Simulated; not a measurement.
# HSnGaCa, PBE: a self-consistent calculation at fixed positions

Program: an electronic-structure code (development build), plane waves with its own PAW datasets. The cell matches entry 4124019 of the Crystallography Open Database, at 0.998 times its volume per atom.

## Input

Lengths are in Å, energies in eV and positions fractional. Keys for the starting density, mixing and convergence are left out.

```yaml
crystal:
  lattice:
    - [2.190761, 3.794504, 0.0]
    - [-2.190761, 3.794504, 0.0]
    - [0.0, 0.0, 4.963733]
  atoms:
    - { symbol: H, position: [0.6667, 0.6666, 0.964] }
    - { symbol: Sn, position: [0.3333, 0.3334, 0.4465] }
    - { symbol: Ga, position: [0.6667, 0.6666, 0.6164] }
    - { symbol: Ca, position: [0.0, 0.0, 0.0] }
kpoints:
  mp_grid: { grid: [5, 5, 4], shift: [0.0, 0.0, 0.5] }
magnetization:
  spin_polarized: false
scf:
  occupations: { method: fermi_dirac }
  lower_state_search: "off"
hamiltonian:
  pseudopotentials: { kind: paw }
  xc: pbe
basis:
  ecutwfc: 420
```

## Result

- Free energy: -11641.4169 eV per cell, -2910.3542 eV per atom (its zero depends on the PAW datasets)
- Energy extrapolated to zero smearing: -11641.4134 eV per cell
- Valence electrons: 38
- k-points at the start of the run: 30
- Spin: not polarised

Electrons near each atom are the smooth valence density's integral over a sphere (radii in Å: H 0.66, Sn 1.40, Ga 1.40, Ca 1.40). The spheres may overlap, only waves up to 11 Å⁻¹ are summed, and the values aren't ionic charges.

| Atom | Electrons |
|---|---|
| H 1 | 0.65 |
| Sn 2 | 12.40 |
| Ga 3 | 12.19 |
| Ca 4 | 8.38 |

Long-wave Fourier components of the smooth valence density, as its integral over the cell times exp(-iG·r), in electrons:

| h k l | d, Å | Re | Im |
|---|---|---|---|
| 0 0 1 | 4.964 | -10.4 | 3.94 |
| 0 1 0 | 3.795 | -3.83 | 1.03 |
| 1 0 0 | 3.795 | -3.82 | 1.03 |
| 1 1 0 | 3.795 | -3.82 | -1.03 |
| 0 1 1 | 3.015 | 4.73 | -0.33 |
| 0 1 -1 | 3.015 | 20.3 | 3.15 |
| 1 0 1 | 3.015 | 4.72 | -0.33 |
| 1 0 -1 | 3.015 | 20.3 | 3.15 |
| 1 1 1 | 3.015 | 20.3 | -3.15 |
| 1 1 -1 | 3.015 | 4.72 | 0.33 |
| 0 0 2 | 2.482 | 11.4 | -3.63 |
| 1 -1 0 | 2.191 | 17.8 | 0.00 |
| 1 2 0 | 2.191 | 17.8 | 0.00 |
| 2 1 0 | 2.191 | 17.8 | 0.00 |

This state isn't known to be the ground state.
